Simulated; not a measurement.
# O2Br2, Hartree-Fock: a self-consistent calculation at fixed positions

Program: an electronic-structure code (development build), plane waves with its own PAW datasets. The cell is a known structure type with other elements put in, at an estimated volume. It was generated, and needn't be a real material.

## Input

Lengths are in Å, energies in eV and positions fractional. Keys for the starting density, mixing and convergence are left out.

```yaml
crystal:
  lattice:
    - [3.677172, 0.0, 0.0]
    - [1.838586, -5.184315, 0.0]
    - [0.0, 0.0, -4.214061]
  atoms:
    - { symbol: O, position: [0.392, 0.216, 0.75] }
    - { symbol: O, position: [0.608, 0.784, 0.25] }
    - { symbol: Br, position: [0.1333, 0.7334, 0.75] }
    - { symbol: Br, position: [0.8667, 0.2666, 0.25] }
kpoints:
  mp_grid: { grid: [4, 2, 3], shift: [0, 0, 0] }
magnetization:
  spin_polarized: false
scf:
  occupations: { method: fermi_dirac }
hamiltonian:
  pseudopotentials: { kind: paw }
  xc: hf
basis:
  ecutwfc: 420
```

## Result

The hybrid ran on the mesh above. Its free energy and density were then corrected to a 5×4×4 mesh, by adding the change that a PBE run showed between the two meshes.

- Free energy: -6587.6518 eV per cell, -1646.9130 eV per atom (its zero depends on the PAW datasets)
- Valence electrons: 26
- k-points at the start of the run: 12
- Spin: not polarised

Electrons near each atom are the smooth valence density's integral over a sphere (radii in Å: O 0.95, Br 1.40). The spheres may overlap, only waves up to 11 Å⁻¹ are summed, and the values aren't ionic charges.

| Atom | Electrons |
|---|---|
| O 1 | 5.10 |
| O 2 | 5.10 |
| Br 3 | 5.74 |
| Br 4 | 5.74 |

Long-wave Fourier components of the smooth valence density, as the integral over the cell of the density times exp(-iG·r), in electrons:

| h k l | d, Å | Re | Im |
|---|---|---|---|
| 0 1 0 | 5.184 | 1.20 | 0.00 |
| 1 0 0 | 3.466 | -2.38 | 0.00 |
| 1 1 0 | 3.466 | -2.39 | 0.00 |
| 0 1 1 | 3.270 | 2.54 | 0.00 |
| 0 1 -1 | 3.270 | -2.54 | 0.00 |
| 1 0 1 | 2.677 | 7.91 | 0.00 |
| 1 0 -1 | 2.677 | -7.91 | 0.00 |
| 1 1 1 | 2.677 | -7.91 | 0.00 |
| 1 1 -1 | 2.677 | 7.91 | 0.00 |
| 0 2 0 | 2.592 | -11.0 | 0.00 |
| 1 2 0 | 2.518 | 0.04 | 0.00 |
| 0 2 1 | 2.208 | 3.30 | 0.00 |
| 0 2 -1 | 2.208 | -3.30 | 0.00 |
| 1 2 1 | 2.162 | -6.78 | 0.00 |

This state isn't known to be the ground state.
